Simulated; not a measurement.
# Ir3LuB2, PBE: a self-consistent calculation at fixed positions

Program: an electronic-structure code (development build), plane waves with its own PAW datasets. The cell is a known structure type with other elements put in, then strained and with its atoms displaced. It was generated, and needn't be a real material.

## Input

Lengths are in Å, energies in eV and positions fractional. Keys for the starting density, mixing and convergence are left out.

```yaml
crystal:
  lattice:
    - [2.808435, 4.973561, -0.06385]
    - [-2.768393, 4.950442, 0.046762]
    - [-0.061335, -0.005471, 3.178012]
  atoms:
    - { symbol: Ir, position: [0.508432, 0.516328, 0.497585] }
    - { symbol: Ir, position: [0.502184, 0.006365, 0.533345] }
    - { symbol: Ir, position: [0.016952, 0.497696, 0.463836] }
    - { symbol: Lu, position: [0.006241, 0.994575, 0.015244] }
    - { symbol: B, position: [0.323027, 0.352784, 0.006263] }
    - { symbol: B, position: [0.645237, 0.700186, 0.998011] }
kpoints:
  mp_grid: { grid: [4, 4, 6], shift: [0.0, 0.0, 0.0] }
magnetization:
  spin_polarized: false
scf:
  occupations: { method: cold, width: 0.1815 }
  lower_state_search: "off"
hamiltonian:
  pseudopotentials: { kind: paw }
  xc: pbe
basis:
  ecutwfc: 420
```

## Result

- Free energy: -50853.3509 eV per cell, -8475.5585 eV per atom (its zero depends on the PAW datasets)
- Energy extrapolated to zero smearing: -50853.3489 eV per cell
- Valence electrons: 82
- k-points at the start of the run: 52
- Spin: not polarised

Electrons near each atom are the smooth valence density's integral over a sphere (radii in Å: Ir 1.40, Lu 1.40, B 1.15). The spheres may overlap, only waves up to 11 Å⁻¹ are summed, and the values aren't ionic charges.

| Atom | Electrons |
|---|---|
| Ir 1 | 16.05 |
| Ir 2 | 16.18 |
| Ir 3 | 16.10 |
| Lu 4 | 22.76 |
| B 5 | 2.95 |
| B 6 | 3.02 |

Long-wave Fourier components of the smooth valence density, as the integral over the cell of the density times exp(-iG·r), in electrons:

| h k l | d, Å | Re | Im |
|---|---|---|---|
| 1 1 0 | 4.962 | 5.08 | -0.09 |
| 1 0 0 | 4.876 | 5.03 | -1.62 |
| 0 1 0 | 4.843 | 5.48 | 1.73 |
| 0 0 1 | 3.176 | -10.4 | -2.08 |
| 2 1 0 | 2.855 | 9.82 | 2.61 |
| 1 2 0 | 2.835 | 9.65 | 2.48 |
| 1 -1 0 | 2.787 | 9.25 | 0.82 |
| 1 0 -1 | 2.706 | 24.1 | 4.90 |
| 0 1 1 | 2.696 | 23.8 | 2.81 |
| 1 1 -1 | 2.679 | 23.1 | 1.63 |
| 1 1 1 | 2.671 | 23.2 | -1.41 |
| 1 0 1 | 2.619 | 22.8 | -5.52 |
| 0 1 -1 | 2.617 | 23.1 | -2.14 |
| 2 2 0 | 2.481 | 37.5 | -4.82 |

This state isn't known to be the ground state.
